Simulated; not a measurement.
# Sb4Zr4Pd4, r2SCAN: a self-consistent calculation at fixed positions

Program: an electronic-structure code (development build), plane waves with its own PAW datasets. The cell matches entry 1526315 of the Crystallography Open Database, at 1.004 times its volume per atom.

## Input

Lengths are in Å, energies in eV and positions fractional. Keys for the starting density, mixing and convergence are left out.

```yaml
crystal:
  lattice:
    - [6.823668, 0.0, 0.0]
    - [0.0, 4.295086, 0.0]
    - [0.0, 0.0, 7.881167]
  atoms:
    - { symbol: Sb, position: [0.2584, 0.25, 0.109] }
    - { symbol: Sb, position: [0.2416, 0.75, 0.609] }
    - { symbol: Sb, position: [0.7584, 0.25, 0.391] }
    - { symbol: Sb, position: [0.7416, 0.75, 0.891] }
    - { symbol: Zr, position: [0.5201, 0.25, 0.6983] }
    - { symbol: Zr, position: [0.9799, 0.75, 0.1983] }
    - { symbol: Zr, position: [0.0201, 0.25, 0.8017] }
    - { symbol: Zr, position: [0.4799, 0.75, 0.3017] }
    - { symbol: Pd, position: [0.6549, 0.25, 0.068] }
    - { symbol: Pd, position: [0.8451, 0.75, 0.568] }
    - { symbol: Pd, position: [0.1549, 0.25, 0.432] }
    - { symbol: Pd, position: [0.3451, 0.75, 0.932] }
kpoints:
  mp_grid: { grid: [3, 4, 3], shift: [0.0, 0.0, 0.0] }
magnetization:
  spin_polarized: false
scf:
  occupations: { method: methfessel_paxton, width: 0.0126 }
  lower_state_search: "off"
hamiltonian:
  pseudopotentials: { kind: paw }
  xc: r2scan
basis:
  ecutwfc: 500
```

## Result

- Free energy: -70729.1983 eV per cell, -5894.0999 eV per atom (its zero depends on the PAW datasets)
- Energy extrapolated to zero smearing: -70729.1982 eV per cell
- Valence electrons: 180
- k-points at the start of the run: 12
- Spin: not polarised

Electrons near each atom are the smooth valence density's integral over a sphere (radii in Å: Sb 1.40, Zr 1.40, Pd 1.40). The spheres may overlap, only waves up to 11 Å⁻¹ are summed, and the values aren't ionic charges.

| Atom | Electrons |
|---|---|
| Sb 1 | 13.45 |
| Sb 2 | 13.45 |
| Sb 3 | 13.45 |
| Sb 4 | 13.45 |
| Zr 5 | 9.95 |
| Zr 6 | 9.95 |
| Zr 7 | 9.95 |
| Zr 8 | 9.95 |
| Pd 9 | 17.55 |
| Pd 10 | 17.55 |
| Pd 11 | 17.55 |
| Pd 12 | 17.55 |

Long-wave Fourier components of the smooth valence density, as its integral over the cell times exp(-iG·r), in electrons:

| h k l | d, Å | Re | Im |
|---|---|---|---|
| 1 0 1 | 5.159 | -21.9 | 0.00 |
| 1 0 -1 | 5.159 | -21.9 | 0.00 |
| 0 0 2 | 3.941 | 20.6 | 0.00 |
| 0 1 1 | 3.771 | -20.9 | 0.00 |
| 0 1 -1 | 3.771 | 20.9 | 0.00 |
| 1 0 2 | 3.412 | -4.33 | 0.00 |
| 1 0 -2 | 3.412 | 4.33 | 0.00 |
| 2 0 0 | 3.412 | -31.9 | 0.00 |
| 1 1 1 | 3.301 | 7.02 | 0.00 |
| 1 1 -1 | 3.301 | 7.02 | 0.00 |
| 1 -1 1 | 3.301 | -7.02 | 0.00 |
| 1 -1 -1 | 3.301 | -7.02 | 0.00 |
| 2 0 1 | 3.131 | -10.4 | 0.00 |
| 2 0 -1 | 3.131 | 10.4 | 0.00 |

This state isn't known to be the ground state.
